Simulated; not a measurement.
# CaBr4K2, PBE: a self-consistent calculation at fixed positions

Program: an electronic-structure code (development build), plane waves with its own PAW datasets. The cell is a known structure type with other elements put in, then strained and with its atoms displaced. It was generated, and needn't be a real material.

## Input

Lengths are in Å, energies in eV and positions fractional. Keys for the starting density, mixing and convergence are left out.

```yaml
crystal:
  lattice:
    - [7.488773, 0.009759, 0.006874]
    - [0.009759, 7.488204, 0.004009]
    - [0.003998, 0.002332, 4.349562]
  atoms:
    - { symbol: Ca, position: [0.022992, 0.999438, 0.953494] }
    - { symbol: Br, position: [0.224381, 0.233265, 0.029234] }
    - { symbol: Br, position: [0.767582, 0.253938, 0.952563] }
    - { symbol: Br, position: [0.772962, 0.749016, 0.968451] }
    - { symbol: Br, position: [0.260411, 0.7706, 0.006031] }
    - { symbol: K, position: [0.520125, 0.00059, 0.481287] }
    - { symbol: K, position: [0.989696, 0.531675, 0.491477] }
kpoints:
  mp_grid: { grid: [3, 3, 4], shift: [0.5, 0.5, 0.5] }
magnetization:
  spin_polarized: false
scf:
  occupations: { method: fermi_dirac }
  lower_state_search: "off"
hamiltonian:
  pseudopotentials: { kind: paw }
  xc: pbe
basis:
  ecutwfc: 420
```

## Result

- Free energy: -16035.9570 eV per cell, -2290.8510 eV per atom (its zero depends on the PAW datasets)
- Energy extrapolated to zero smearing: -16035.9570 eV per cell
- Valence electrons: 56
- k-points at the start of the run: 18
- Spin: not polarised

Electrons near each atom are the smooth valence density's integral over a sphere (radii in Å: Ca 1.40, Br 1.40, K 1.40). The spheres may overlap, only waves up to 11 Å⁻¹ are summed, and the values aren't ionic charges.

| Atom | Electrons |
|---|---|
| Ca 1 | 8.88 |
| Br 2 | 6.24 |
| Br 3 | 6.13 |
| Br 4 | 6.16 |
| Br 5 | 6.18 |
| K 6 | 7.81 |
| K 7 | 7.83 |

Long-wave Fourier components of the smooth valence density, as its integral over the cell times exp(-iG·r), in electrons:

| h k l | d, Å | Re | Im |
|---|---|---|---|
| 1 0 0 | 7.489 | 10.8 | 0.28 |
| 0 1 0 | 7.488 | 10.1 | 1.51 |
| 1 1 0 | 5.302 | -6.25 | -1.67 |
| 1 -1 0 | 5.288 | -6.25 | -2.53 |
| 0 0 1 | 4.350 | 12.7 | 2.27 |
| 1 0 1 | 3.764 | 5.29 | 0.16 |
| 0 1 1 | 3.763 | 7.19 | 0.43 |
| 0 1 -1 | 3.759 | 7.48 | -2.40 |
| 1 0 -1 | 3.758 | 10.3 | -4.71 |
| 2 0 0 | 3.744 | 2.24 | -1.30 |
| 0 2 0 | 3.744 | 1.98 | -1.99 |
| 1 1 1 | 3.366 | 17.2 | -0.30 |
| 1 -1 1 | 3.360 | 17.1 | 1.44 |
| 1 1 -1 | 3.359 | 16.8 | -7.40 |

This state isn't known to be the ground state.
